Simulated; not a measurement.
# Mn4Ge3Er4, r2SCAN: a self-consistent calculation at fixed positions

Program: an electronic-structure code (development build), plane waves with its own PAW datasets. The cell is a crystal's, with a point defect. It was generated, and needn't be a real material.

## Input

Lengths are in Å, energies in eV and positions fractional. Keys for the starting density, mixing and convergence are left out.

```yaml
crystal:
  lattice:
    - [6.607348, 0.003032, 0.158573]
    - [0.001772, 4.118709, -0.007384]
    - [0.183839, -0.014647, 8.022411]
  atoms:
    - { symbol: Mn, position: [0.121018, 0.210887, 0.066611] }
    - { symbol: Mn, position: [0.374107, 0.730743, 0.536337] }
    - { symbol: Mn, position: [0.61716, 0.232384, 0.446639] }
    - { symbol: Mn, position: [0.876282, 0.772658, 0.891095] }
    - { symbol: Ge, position: [0.219202, 0.748221, 0.872559] }
    - { symbol: Ge, position: [0.764632, 0.297831, 0.139519] }
    - { symbol: Ge, position: [0.729711, 0.716923, 0.620405] }
    - { symbol: Er, position: [0.035616, 0.270569, 0.686336] }
    - { symbol: Er, position: [0.498589, 0.777331, 0.179482] }
    - { symbol: Er, position: [0.552187, 0.201506, 0.832876] }
    - { symbol: Er, position: [0.979257, 0.735976, 0.326858] }
kpoints:
  mp_grid: { grid: [3, 5, 3], shift: [0.0, 0.0, 0.5] }
magnetization:
  spin_polarized: false
scf:
  occupations: { method: fermi_dirac, width: 0.018 }
  lower_state_search: standard
hamiltonian:
  pseudopotentials: { kind: paw }
  xc: r2scan
basis:
  ecutwfc: 500
```

## Result

- Free energy: -76906.2464 eV per cell, -6991.4769 eV per atom (its zero depends on the PAW datasets)
- Energy extrapolated to zero smearing: -76906.1935 eV per cell
- Valence electrons: 190
- k-points at the start of the run: 23
- Spin: not polarised

Electrons near each atom are the smooth valence density's integral over a sphere (radii in Å: Mn 1.40, Ge 1.40, Er 1.40). The spheres may overlap, only waves up to 11 Å⁻¹ are summed, and the values aren't ionic charges.

| Atom | Electrons |
|---|---|
| Mn 1 | 14.37 |
| Mn 2 | 14.28 |
| Mn 3 | 14.36 |
| Mn 4 | 14.65 |
| Ge 5 | 13.28 |
| Ge 6 | 13.29 |
| Ge 7 | 13.33 |
| Er 8 | 20.10 |
| Er 9 | 20.08 |
| Er 10 | 20.05 |
| Er 11 | 20.01 |

Long-wave Fourier components of the smooth valence density, as its integral over the cell times exp(-iG·r), in electrons:

| h k l | d, Å | Re | Im |
|---|---|---|---|
| 0 0 1 | 8.016 | 6.26 | 10.1 |
| 1 0 0 | 6.602 | 2.30 | 17.0 |
| 1 0 1 | 5.218 | 10.9 | -1.40 |
| 1 0 -1 | 4.983 | -0.49 | -11.1 |
| 0 1 0 | 4.119 | 3.16 | 12.4 |
| 0 0 2 | 4.008 | -11.8 | -2.61 |
| 0 1 -1 | 3.669 | -7.34 | -11.6 |
| 0 1 1 | 3.658 | 24.6 | -9.49 |
| 1 0 2 | 3.499 | -8.63 | -3.45 |
| 1 1 0 | 3.496 | 2.22 | -3.05 |
| 1 -1 0 | 3.493 | -17.2 | -1.71 |
| 1 0 -2 | 3.357 | -9.54 | -10.7 |
| 2 0 0 | 3.301 | 28.7 | -16.2 |
| 1 -1 1 | 3.235 | 1.50 | 3.84 |

This state isn't known to be the ground state.
